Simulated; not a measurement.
# Ba3S4, a composed functional: a self-consistent calculation at fixed positions

Program: an electronic-structure code (development build), plane waves with its own PAW datasets. The system is an isolated atom, molecule or cluster in a periodic box.

## Input

Lengths are in Å, energies in eV and positions fractional. Keys for the starting density, mixing and convergence are left out.

```yaml
crystal:
  lattice:
    - [10.806393, 0.0, 0.0]
    - [0.0, 12.972435, 0.0]
    - [0.0, 0.0, 14.537879]
  atoms:
    - { symbol: Ba, position: [0.466484126, 0.484290424, 0.501018442] }
    - { symbol: S, position: [0.373421569, 0.288975947, 0.574730212] }
    - { symbol: Ba, position: [0.442868605, 0.627699533, 0.257858915] }
    - { symbol: S, position: [0.34689853, 0.419521956, 0.334284514] }
    - { symbol: S, position: [0.65310147, 0.497285588, 0.345235643] }
    - { symbol: S, position: [0.487859875, 0.711024053, 0.457093832] }
    - { symbol: Ba, position: [0.500142858, 0.347469868, 0.742141085] }
kpoints:
  mp_grid: { grid: [1, 1, 1], shift: [0.0, 0.0, 0.0] }
magnetization:
  spin_polarized: false
scf:
  occupations: { method: fermi_dirac }
  lower_state_search: "off"
hamiltonian:
  pseudopotentials: { kind: paw }
  xc: { exchange: { b88: 0.33, rpbe: 0.67 }, correlation: pbe }
basis:
  ecutwfc: 420
```

## Result

- Free energy: -21516.2368 eV per cell, -3073.7481 eV per atom (its zero depends on the PAW datasets)
- Energy extrapolated to zero smearing: -21516.0796 eV per cell
- Valence electrons: 54
- k-points at the start of the run: 1
- Spin: not polarised

Electrons near each atom are the smooth valence density's integral over a sphere (radii in Å: Ba 1.40, S 1.32). The spheres may overlap, only waves up to 11 Å⁻¹ are summed, and the values aren't ionic charges.

| Atom | Electrons |
|---|---|
| Ba 1 | 7.43 |
| S 2 | 5.15 |
| Ba 3 | 7.35 |
| S 4 | 5.09 |
| S 5 | 5.03 |
| S 6 | 5.08 |
| Ba 7 | 7.36 |

Long-wave Fourier components of the smooth valence density, as its integral over the cell times exp(-iG·r), in electrons:

| h k l | d, Å | Re | Im |
|---|---|---|---|
| 0 0 1 | 14.538 | -28.4 | -9.39 |
| 0 1 0 | 12.972 | -34.5 | -4.86 |
| 1 0 0 | 10.806 | -42.2 | -9.67 |
| 0 1 1 | 9.679 | 31.9 | 12.1 |
| 0 1 -1 | 9.679 | 3.26 | -8.25 |
| 1 0 1 | 8.673 | 20.7 | 10.6 |
| 1 0 -1 | 8.673 | 23.0 | 1.08 |
| 1 1 0 | 8.303 | 22.2 | 6.12 |
| 1 -1 0 | 8.303 | 30.4 | 2.28 |
| 0 0 2 | 7.269 | -4.08 | 8.12 |
| 1 1 1 | 7.210 | -21.2 | -9.50 |
| 1 1 -1 | 7.210 | 2.91 | 5.57 |
| 1 -1 1 | 7.210 | -3.24 | -5.91 |
| 1 -1 -1 | 7.210 | -31.9 | 1.03 |

This state isn't known to be the ground state.
